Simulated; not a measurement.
# Ba2CuBrO2, a composed functional: a self-consistent calculation at fixed positions

Program: an electronic-structure code (development build), plane waves with its own PAW datasets. The cell is strained, with displaced atoms. It was generated, and needn't be a real material.

## Input

Lengths are in Å, energies in eV and positions fractional. Keys for the starting density, mixing and convergence are left out.

```yaml
crystal:
  lattice:
    - [4.195016, 0.055096, -0.005846]
    - [-2.049794, 3.678882, 0.012038]
    - [-2.094993, 1.232037, 9.77073]
  atoms:
    - { symbol: Ba, position: [0.750745, 0.257159, 0.246447] }
    - { symbol: Ba, position: [0.254986, 0.765745, 0.757234] }
    - { symbol: Cu, position: [0.50311, 0.49572, 0.501907], spin: 1.0 }
    - { symbol: Br, position: [0.999557, 0.001962, 0.997407] }
    - { symbol: O, position: [0.424682, 0.550073, 0.311566] }
    - { symbol: O, position: [0.560248, 0.446885, 0.679934] }
kpoints:
  mp_grid: { grid: [3, 3, 1], shift: [0, 0, 0] }
magnetization:
  spin_polarized: true
scf:
  occupations: { method: fermi_dirac }
hamiltonian:
  pseudopotentials: { kind: paw }
  xc:
    exchange: pbe
    correlation: pbe
    exx: { coeff: 0.245, omega: 0.322 }
basis:
  ecutwfc: 420
```

## Result

The hybrid ran on the mesh above. Its free energy and density were then corrected to a 5×5×2 mesh, by adding the change that a PBE run showed between the two meshes.

- Free energy: -22459.6028 eV per cell, -3743.2671 eV per atom (its zero depends on the PAW datasets)
- Valence electrons: 58
- k-points at the start of the run: 5
- Spin: collinear, with every site's spin moment under 0.01 μB

Electrons near each atom are the smooth valence density's integral over a sphere (radii in Å: Ba 1.40, Cu 1.40, Br 1.40, O 0.95). The spheres may overlap, only waves up to 11 Å⁻¹ are summed, and the values aren't ionic charges.

| Atom | Electrons |
|---|---|
| Ba 1 | 7.41 |
| Ba 2 | 7.40 |
| Cu 3 | 19.28 |
| Br 4 | 6.16 |
| O 5 | 5.69 |
| O 6 | 5.74 |

Long-wave Fourier components of the smooth valence density, as its integral over the cell times exp(-iG·r), in electrons:

| h k l | d, Å | Re | Im |
|---|---|---|---|
| 0 0 1 | 9.765 | -16.1 | 0.18 |
| 0 0 2 | 4.882 | 1.83 | -0.35 |
| 0 1 0 | 3.674 | -21.3 | -0.59 |
| 1 0 0 | 3.662 | -21.3 | -0.12 |
| 0 1 1 | 3.596 | 17.2 | 1.27 |
| 1 -1 -1 | 3.585 | -21.6 | 0.40 |
| 1 0 -1 | 3.579 | 17.9 | 0.03 |
| 1 -1 0 | 3.501 | 17.7 | -0.85 |
| 0 1 -1 | 3.300 | 27.6 | -0.01 |
| 1 0 1 | 3.296 | 26.5 | -0.65 |
| 0 0 3 | 3.255 | -3.43 | 1.50 |
| 1 -1 -2 | 3.244 | 26.3 | 0.19 |
| 0 1 2 | 3.139 | -8.53 | 0.34 |
| 1 0 -2 | 3.123 | -9.12 | -0.18 |

This state isn't known to be the ground state.
